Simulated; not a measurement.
# Mg2Cu4O8, r2SCAN: a self-consistent calculation at fixed positions

Program: an electronic-structure code (development build), plane waves with its own PAW datasets. The cell is a slab in vacuum. It was generated, and needn't be a real material.

## Input

Lengths are in Å, energies in eV and positions fractional. Keys for the starting density, mixing and convergence are left out.

```yaml
crystal:
  lattice:
    - [5.83554, 0.0, 0.0]
    - [0.05125, 5.906509, 0.0]
    - [0.0, 0.0, 18.866503]
  atoms:
    - { symbol: Mg, position: [0.936337, 0.076891, 0.03218] }
    - { symbol: Mg, position: [0.948648, 0.557858, 0.130507] }
    - { symbol: Cu, position: [0.428284, 0.821099, 0.074643], spin: 1.0 }
    - { symbol: Cu, position: [0.431716, 0.317165, 0.082743], spin: -1.0 }
    - { symbol: Cu, position: [0.69585, 0.038445, 0.192168], spin: -1.0 }
    - { symbol: Cu, position: [0.192853, 0.055846, 0.191447], spin: 1.0 }
    - { symbol: O, position: [0.938813, 0.804028, 0.189352] }
    - { symbol: O, position: [0.421527, 0.783035, 0.18879] }
    - { symbol: O, position: [0.670374, 0.562989, 0.081428] }
    - { symbol: O, position: [0.694368, 0.084138, 0.08214] }
    - { symbol: O, position: [0.939015, 0.312977, 0.194486] }
    - { symbol: O, position: [0.416056, 0.315598, 0.19283] }
    - { symbol: O, position: [0.161815, 0.568605, 0.076077] }
    - { symbol: O, position: [0.202383, 0.076313, 0.087137] }
kpoints:
  mp_grid: { grid: [3, 3, 1], shift: [0.0, 0.0, 0.0] }
magnetization:
  spin_polarized: true
scf:
  occupations: { method: gaussian, width: 0.0184 }
hamiltonian:
  pseudopotentials: { kind: paw }
  xc: r2scan
basis:
  ecutwfc: 500
```

## Result

- Free energy: -34911.1103 eV per cell, -2493.6507 eV per atom (its zero depends on the PAW datasets)
- Energy extrapolated to zero smearing: -34911.1103 eV per cell
- Valence electrons: 144
- k-points at the start of the run: 5
- Spin: collinear
- Total spin moment of the cell: about -2.0 μB

Electrons near each atom are the smooth valence density's integral over a sphere (radii in Å: Mg 1.40, Cu 1.40, O 0.95). The spheres may overlap, only waves up to 11 Å⁻¹ are summed, and the values aren't ionic charges. The spin moments are the program's own, from other spheres that don't overlap.

| Atom | Electrons | Spin moment, μB |
|---|---|---|
| Mg 1 | 9.92 | 0.00 |
| Mg 2 | 11.37 | 0.00 |
| Cu 3 | 18.41 | -0.33 |
| Cu 4 | 18.65 | -0.82 |
| Cu 5 | 18.35 | 0.29 |
| Cu 6 | 18.62 | -0.03 |
| O 7 | 5.58 | 0.20 |
| O 8 | 5.35 | 0.88 |
| O 9 | 5.59 | -0.21 |
| O 10 | 5.74 | -0.17 |
| O 11 | 5.48 | -0.53 |
| O 12 | 5.39 | -0.69 |
| O 13 | 5.68 | -0.32 |
| O 14 | 5.74 | -0.16 |

Long-wave Fourier components of the smooth valence density, as its integral over the cell times exp(-iG·r), in electrons:

| h k l | d, Å | Re | Im |
|---|---|---|---|
| 0 0 1 | 18.866 | 92.3 | -96.4 |
| 0 0 2 | 9.433 | -4.45 | -104 |
| 0 0 3 | 6.289 | -47.4 | -42.5 |
| 0 1 0 | 5.907 | 30.8 | -11.5 |
| 1 0 0 | 5.835 | -14.1 | -9.68 |
| 0 1 1 | 5.637 | 4.07 | -30.2 |
| 0 1 -1 | 5.637 | 21.9 | 19.6 |
| 1 0 1 | 5.575 | -19.0 | -2.09 |
| 1 0 -1 | 5.575 | -8.67 | -14.4 |
| 0 1 2 | 5.006 | -21.9 | -11.1 |
| 0 1 -2 | 5.006 | -9.30 | 20.5 |
| 1 0 2 | 4.963 | -19.9 | 9.28 |
| 1 0 -2 | 4.963 | -2.34 | -18.2 |
| 0 0 4 | 4.717 | -20.1 | -0.42 |

A later search on this cell and these settings reached a state 17 meV per atom lower, so the state above isn't the ground state.
